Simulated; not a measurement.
# TlS2CrNaSn2As2, r2SCAN: a self-consistent calculation at fixed positions

Program: an electronic-structure code (development build), plane waves with its own PAW datasets. The cell is a stack of two films. It was generated, and needn't be a real material.

## Input

Lengths are in Å, energies in eV and positions fractional. Keys for the starting density, mixing and convergence are left out.

```yaml
crystal:
  lattice:
    - [3.870427, -0.01417, -0.03113]
    - [-1.98469, 13.176629, 0.103843]
    - [-0.039958, 0.032453, 4.908157]
  atoms:
    - { symbol: Tl, position: [0.884173, 0.316415, 0.10373] }
    - { symbol: S, position: [0.331976, 0.165796, 0.130938] }
    - { symbol: Cr, position: [0.594513, 0.588414, 0.201785] }
    - { symbol: S, position: [0.749251, 0.986176, 0.137125] }
    - { symbol: Na, position: [0.963012, 0.198028, 0.7136] }
    - { symbol: Sn, position: [0.811291, 0.81986, 0.763328] }
    - { symbol: Sn, position: [0.176537, 0.583251, 0.641314] }
    - { symbol: As, position: [0.648931, 0.437067, 0.720071] }
    - { symbol: As, position: [0.427765, 0.97533, 0.669553] }
kpoints:
  mp_grid: { grid: [5, 2, 4], shift: [0.0, 0.5, 0.0] }
magnetization:
  spin_polarized: false
scf:
  occupations: { method: fermi_dirac }
  lower_state_search: "off"
hamiltonian:
  pseudopotentials: { kind: paw }
  xc: r2scan
basis:
  ecutwfc: 500
```

## Result

- Free energy: -39942.5620 eV per cell, -4438.0624 eV per atom (its zero depends on the PAW datasets)
- Energy extrapolated to zero smearing: -39942.4246 eV per cell
- Valence electrons: 106
- k-points at the start of the run: 20
- Spin: not polarised

Electrons near each atom are the smooth valence density's integral over a sphere (radii in Å: Tl 1.40, S 1.32, Cr 1.40, Na 1.40, Sn 1.40, As 1.40). The spheres may overlap, only waves up to 11 Å⁻¹ are summed, and the values aren't ionic charges.

| Atom | Electrons |
|---|---|
| Tl 1 | 11.31 |
| S 2 | 5.18 |
| Cr 3 | 12.71 |
| S 4 | 5.02 |
| Na 5 | 8.34 |
| Sn 6 | 12.02 |
| Sn 7 | 12.21 |
| As 8 | 13.95 |
| As 9 | 13.73 |

Long-wave Fourier components of the smooth valence density, as its integral over the cell times exp(-iG·r), in electrons:

| h k l | d, Å | Re | Im |
|---|---|---|---|
| 0 1 0 | 13.168 | -10.2 | -1.44 |
| 0 2 0 | 6.584 | 15.0 | 0.98 |
| 0 0 1 | 4.907 | 1.15 | 26.6 |
| 0 1 1 | 4.619 | -5.63 | -2.60 |
| 0 1 -1 | 4.579 | 5.97 | -14.5 |
| 0 3 0 | 4.389 | -0.42 | 21.4 |
| 0 2 1 | 3.960 | -26.6 | 11.5 |
| 0 2 -1 | 3.910 | 3.59 | -3.01 |
| 1 -1 0 | 3.833 | -1.01 | 2.11 |
| 1 0 0 | 3.825 | -6.43 | 18.0 |
| 1 -2 0 | 3.551 | -6.94 | -6.27 |
| 1 1 0 | 3.532 | 1.56 | -15.8 |
| 0 3 1 | 3.293 | 11.2 | -16.6 |
| 0 4 0 | 3.292 | -1.33 | -4.39 |

This state isn't known to be the ground state.
